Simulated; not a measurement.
# AuZn, a composed functional: a self-consistent calculation at fixed positions

Program: an electronic-structure code (development build), plane waves with its own PAW datasets. The cell is a known structure type with other elements put in, at an estimated volume. It was generated, and needn't be a real material.

## Input

Lengths are in Å, energies in eV and positions fractional. Keys for the starting density, mixing and convergence are left out.

```yaml
crystal:
  lattice:
    - [3.220121, 0.0, 0.0]
    - [0.0, 3.220121, 0.0]
    - [0.0, 0.0, 3.220121]
  atoms:
    - { symbol: Au, position: [0.0, 0.0, 0.0] }
    - { symbol: Zn, position: [0.5, 0.5, 0.5] }
kpoints:
  mp_grid: { grid: [6, 6, 6], shift: [0.5, 0.5, 0.5] }
magnetization:
  spin_polarized: false
scf:
  occupations: { method: fermi_dirac, width: 0.0161 }
  lower_state_search: "off"
hamiltonian:
  pseudopotentials: { kind: paw }
  xc: { exchange: { rpw86: 0.12, pbe: 0.88 }, correlation: pbe }
basis:
  ecutwfc: 420
```

## Result

- Free energy: -16481.8815 eV per cell, -8240.9408 eV per atom (its zero depends on the PAW datasets)
- Energy extrapolated to zero smearing: -16481.8807 eV per cell
- Valence electrons: 31
- k-points at the start of the run: 10
- Spin: not polarised

Electrons near each atom are the smooth valence density's integral over a sphere (radii in Å: Au 1.40, Zn 1.40). The spheres may overlap, only waves up to 11 Å⁻¹ are summed, and the values aren't ionic charges.

| Atom | Electrons |
|---|---|
| Au 1 | 17.82 |
| Zn 2 | 11.18 |

Long-wave Fourier components of the smooth valence density, as its integral over the cell times exp(-iG·r), in electrons:

| h k l | d, Å | Re | Im |
|---|---|---|---|
| 0 0 1 | 3.220 | 3.69 | 0.00 |
| 0 1 0 | 3.220 | 3.69 | 0.00 |
| 1 0 0 | 3.220 | 3.69 | 0.00 |
| 0 1 1 | 2.277 | 15.6 | 0.00 |
| 0 1 -1 | 2.277 | 15.6 | 0.00 |
| 1 0 1 | 2.277 | 15.6 | 0.00 |
| 1 0 -1 | 2.277 | 15.6 | 0.00 |
| 1 1 0 | 2.277 | 15.6 | 0.00 |
| 1 -1 0 | 2.277 | 15.6 | 0.00 |
| 1 1 1 | 1.859 | 0.17 | 0.00 |
| 1 1 -1 | 1.859 | 0.17 | 0.00 |
| 1 -1 1 | 1.859 | 0.17 | 0.00 |
| 1 -1 -1 | 1.859 | 0.17 | 0.00 |
| 0 0 2 | 1.610 | 9.80 | 0.00 |

This state isn't known to be the ground state.
